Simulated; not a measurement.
# Y2Mn2O6, a composed functional: a self-consistent calculation at fixed positions

Program: an electronic-structure code (development build), plane waves with its own PAW datasets. The cell is strained, with displaced atoms. It was generated, and needn't be a real material.

## Input

Lengths are in Å, energies in eV and positions fractional. Keys for the starting density, mixing and convergence are left out.

```yaml
crystal:
  lattice:
    - [1.752751, 3.064294, -0.052683]
    - [-3.536805, 0.018067, 0.082885]
    - [-0.259231, -0.040594, 11.269662]
  atoms:
    - { symbol: "Y", position: [0.984201, 0.996619, 0.988857] }
    - { symbol: "Y", position: [0.012229, 0.997811, 0.505674] }
    - { symbol: Mn, position: [0.666819, 0.329229, 0.244574] }
    - { symbol: Mn, position: [0.316037, 0.67524, 0.754929] }
    - { symbol: O, position: [0.993523, 0.99699, 0.245653] }
    - { symbol: O, position: [0.985077, 0.993788, 0.756862] }
    - { symbol: O, position: [0.675288, 0.323316, 0.090082] }
    - { symbol: O, position: [0.328305, 0.69601, 0.579925] }
    - { symbol: O, position: [0.653175, 0.330741, 0.417626] }
    - { symbol: O, position: [0.330892, 0.626418, 0.914756] }
kpoints:
  mp_grid: { grid: [6, 6, 2], shift: [0.0, 0.0, 0.5] }
magnetization:
  spin_polarized: false
scf:
  occupations: { method: fermi_dirac }
  lower_state_search: "off"
hamiltonian:
  pseudopotentials: { kind: paw }
  xc: { exchange: rpbe, correlation: lda }
basis:
  ecutwfc: 420
```

## Result

- Free energy: -19128.7489 eV per cell, -1912.8749 eV per atom (its zero depends on the PAW datasets)
- Energy extrapolated to zero smearing: -19128.4881 eV per cell
- Valence electrons: 88
- k-points at the start of the run: 36
- Spin: not polarised

Electrons near each atom are the smooth valence density's integral over a sphere (radii in Å: Y 1.40, Mn 1.40, O 0.95). The spheres may overlap, only waves up to 11 Å⁻¹ are summed, and the values aren't ionic charges.

| Atom | Electrons |
|---|---|
| Y 1 | 9.12 |
| Y 2 | 9.19 |
| Mn 3 | 15.24 |
| Mn 4 | 15.14 |
| O 5 | 5.64 |
| O 6 | 5.67 |
| O 7 | 5.85 |
| O 8 | 5.85 |
| O 9 | 5.80 |
| O 10 | 5.91 |

Long-wave Fourier components of the smooth valence density, as its integral over the cell times exp(-iG·r), in electrons:

| h k l | d, Å | Re | Im |
|---|---|---|---|
| 0 0 1 | 11.260 | 1.04 | 0.83 |
| 0 0 2 | 5.630 | -9.54 | 0.61 |
| 0 0 3 | 3.753 | -4.69 | 2.06 |
| 0 1 0 | 3.078 | 1.21 | 0.14 |
| 1 0 0 | 3.073 | 1.35 | -0.04 |
| 1 -1 0 | 3.050 | -1.40 | -0.47 |
| 0 1 1 | 2.997 | -27.6 | -0.30 |
| 1 -1 -1 | 2.977 | 25.8 | 2.44 |
| 1 0 -1 | 2.970 | -25.6 | -0.52 |
| 1 0 1 | 2.959 | 26.6 | 2.95 |
| 0 1 -1 | 2.941 | 24.8 | -1.51 |
| 1 -1 1 | 2.912 | -23.5 | 1.79 |
| 0 0 4 | 2.815 | 28.8 | 0.69 |
| 0 1 2 | 2.743 | 5.30 | -1.16 |

This state isn't known to be the ground state.
